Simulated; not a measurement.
# Mo, r2SCAN: a self-consistent calculation at fixed positions

Program: an electronic-structure code (development build), plane waves with its own PAW datasets. The cell is a known structure type with other elements put in, then strained and with its atoms displaced. It was generated, and needn't be a real material.

## Input

Lengths are in Å, energies in eV and positions fractional. Keys for the starting density, mixing and convergence are left out.

```yaml
crystal:
  lattice:
    - [-1.66597, 1.663028, 1.671946]
    - [1.661527, -1.657651, 1.662126]
    - [1.663532, 1.655213, -1.666569]
  atoms:
    - { symbol: Mo, position: [0.060447, 0.061238, 0.109167] }
kpoints:
  mp_grid: { grid: [8, 8, 8], shift: [0.0, 0.5, 0.5] }
magnetization:
  spin_polarized: false
scf:
  occupations: { method: fermi_dirac }
  lower_state_search: "off"
hamiltonian:
  pseudopotentials: { kind: paw }
  xc: r2scan
basis:
  ecutwfc: 500
```

## Result

- Free energy: -4967.3010 eV per cell, -4967.3010 eV per atom (its zero depends on the PAW datasets)
- Energy extrapolated to zero smearing: -4967.2916 eV per cell
- Valence electrons: 14
- k-points at the start of the run: 256
- Spin: not polarised

Electrons near each atom are the smooth valence density's integral over a sphere (radii in Å: Mo 1.40). The spheres may overlap, only waves up to 11 Å⁻¹ are summed, and the values aren't ionic charges.

| Atom | Electrons |
|---|---|
| Mo 1 | 12.45 |

Long-wave Fourier components of the smooth valence density, as its integral over the cell times exp(-iG·r), in electrons:

| h k l | d, Å | Re | Im |
|---|---|---|---|
| 1 0 -1 | 2.357 | 5.35 | 1.69 |
| 1 0 0 | 2.356 | 5.20 | -2.08 |
| 0 1 0 | 2.351 | 5.18 | -2.10 |
| 1 -1 0 | 2.350 | 5.59 | 0.03 |
| 0 1 -1 | 2.348 | 5.33 | 1.66 |
| 0 0 1 | 2.347 | 4.31 | -3.53 |
| 1 1 -1 | 1.667 | 2.89 | -0.23 |
| 1 -1 -1 | 1.663 | 2.22 | 1.83 |
| 1 -1 1 | 1.659 | 2.23 | -1.80 |
| 2 0 -1 | 1.362 | 1.64 | -0.12 |
| 2 -1 -1 | 1.360 | 1.55 | 0.50 |
| 1 1 0 | 1.359 | 1.18 | -1.13 |
| 2 -1 0 | 1.359 | 1.51 | -0.59 |
| 1 1 -2 | 1.359 | 1.34 | 0.93 |

This state isn't known to be the ground state.
